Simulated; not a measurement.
# Be2O2, HSE06: a self-consistent calculation at fixed positions

Program: an electronic-structure code (development build), plane waves with its own PAW datasets. The cell matches entry 9008861 of the Crystallography Open Database, at 1.043 times its volume per atom.

## Input

Lengths are in Å, energies in eV and positions fractional. Keys for the starting density, mixing and convergence are left out.

```yaml
crystal:
  lattice:
    - [2.736153, 0.0, 0.0]
    - [-1.368077, 2.369582, 0.0]
    - [0.0, 0.0, 4.441939]
  atoms:
    - { symbol: Be, position: [0.66667, 0.33333, 0.0] }
    - { symbol: Be, position: [0.33334, 0.66667, 0.5] }
    - { symbol: O, position: [0.66667, 0.33333, 0.378] }
    - { symbol: O, position: [0.33334, 0.66667, 0.878] }
kpoints:
  mp_grid: { grid: [5, 5, 3], shift: [0, 0, 0] }
magnetization:
  spin_polarized: false
scf:
  occupations: { method: fermi_dirac, width: 0.0176 }
hamiltonian:
  pseudopotentials: { kind: paw }
  xc: hse06
basis:
  ecutwfc: 420
```

## Result

The hybrid ran on the mesh above. Its free energy and density were then corrected to a 7×7×4 mesh, by adding the change that a PBE run showed between the two meshes.

- Free energy: -1326.4922 eV per cell, -331.6230 eV per atom (its zero depends on the PAW datasets)
- Valence electrons: 16
- k-points at the start of the run: 10
- Spin: not polarised

Electrons near each atom are the smooth valence density's integral over a sphere (radii in Å: Be 1.31, O 0.95). The spheres may overlap, only waves up to 11 Å⁻¹ are summed, and the values aren't ionic charges.

| Atom | Electrons |
|---|---|
| Be 1 | 4.11 |
| Be 2 | 4.11 |
| O 3 | 5.93 |
| O 4 | 5.93 |

Long-wave Fourier components of the smooth valence density, as its integral over the cell times exp(-iG·r), in electrons:

| h k l | d, Å | Re | Im |
|---|---|---|---|
| 1 0 0 | 2.370 | -4.05 | 0.00 |
| 0 1 0 | 2.370 | -4.05 | 0.00 |
| 1 -1 0 | 2.370 | -4.05 | 0.00 |
| 0 0 2 | 2.221 | 0.63 | 7.09 |
| 1 0 1 | 2.091 | 3.95 | -3.87 |
| 1 0 -1 | 2.091 | -3.95 | -3.87 |
| 0 1 1 | 2.091 | -3.95 | 3.87 |
| 0 1 -1 | 2.091 | 3.95 | 3.87 |
| 1 -1 1 | 2.091 | -3.95 | 3.87 |
| 1 -1 -1 | 2.091 | 3.95 | 3.87 |
| 1 0 2 | 1.621 | -0.08 | -2.12 |
| 1 0 -2 | 1.621 | -0.08 | 2.12 |
| 0 1 2 | 1.621 | -0.08 | -2.12 |
| 0 1 -2 | 1.621 | -0.08 | 2.12 |

This state isn't known to be the ground state.
